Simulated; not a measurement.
# Ba2Br2F2Be, PBE: a self-consistent calculation at fixed positions

Program: an electronic-structure code (development build), plane waves with its own PAW datasets. The cell is a crystal's, with a point defect. It was generated, and needn't be a real material.

## Input

Lengths are in Å, energies in eV and positions fractional. Keys for the starting density, mixing and convergence are left out.

```yaml
crystal:
  lattice:
    - [4.531483, 0.019272, 0.060673]
    - [0.019272, 4.627279, -0.092817]
    - [0.100149, -0.153206, 7.683939]
  atoms:
    - { symbol: Ba, position: [0.220813, 0.269685, 0.166435] }
    - { symbol: Ba, position: [0.785876, 0.763141, 0.830008] }
    - { symbol: Br, position: [0.269561, 0.251728, 0.665887] }
    - { symbol: Br, position: [0.722874, 0.706238, 0.338702] }
    - { symbol: F, position: [0.784639, 0.236437, 0.989221] }
    - { symbol: F, position: [0.257079, 0.726661, 0.988764] }
    - { symbol: Be, position: [0.192887, 0.726807, 0.467751] }
kpoints:
  mp_grid: { grid: [4, 4, 3], shift: [0.5, 0.5, 0.0] }
magnetization:
  spin_polarized: false
scf:
  occupations: { method: fermi_dirac }
  lower_state_search: "off"
hamiltonian:
  pseudopotentials: { kind: paw }
  xc: pbe
basis:
  ecutwfc: 420
```

## Result

- Free energy: -19183.2176 eV per cell, -2740.4597 eV per atom (its zero depends on the PAW datasets)
- Energy extrapolated to zero smearing: -19183.1849 eV per cell
- Valence electrons: 50
- k-points at the start of the run: 24
- Spin: not polarised

Electrons near each atom are the smooth valence density's integral over a sphere (radii in Å: Ba 1.40, Br 1.40, F 0.96, Be 1.31). The spheres may overlap, only waves up to 11 Å⁻¹ are summed, and the values aren't ionic charges.

| Atom | Electrons |
|---|---|
| Ba 1 | 7.41 |
| Ba 2 | 7.40 |
| Br 3 | 6.07 |
| Br 4 | 6.13 |
| F 5 | 6.73 |
| F 6 | 6.71 |
| Be 7 | 1.55 |

Long-wave Fourier components of the smooth valence density, as its integral over the cell times exp(-iG·r), in electrons:

| h k l | d, Å | Re | Im |
|---|---|---|---|
| 0 0 1 | 7.677 | 13.6 | 0.85 |
| 0 1 0 | 4.624 | -2.21 | 1.06 |
| 1 0 0 | 4.530 | 2.52 | -1.47 |
| 0 1 -1 | 4.034 | 1.95 | -3.03 |
| 1 0 1 | 3.948 | 0.62 | 0.93 |
| 0 1 1 | 3.893 | -1.30 | 0.82 |
| 1 0 -1 | 3.857 | 4.06 | 0.17 |
| 0 0 2 | 3.839 | 3.87 | 1.96 |
| 1 1 0 | 3.251 | -1.85 | 0.17 |
| 1 -1 0 | 3.221 | 2.20 | 2.57 |
| 1 -1 1 | 3.022 | -8.66 | 3.03 |
| 0 1 -2 | 3.014 | 11.2 | 0.56 |
| 1 1 -1 | 3.003 | 12.4 | -0.10 |
| 1 1 1 | 2.984 | 7.59 | 0.88 |

This state isn't known to be the ground state.
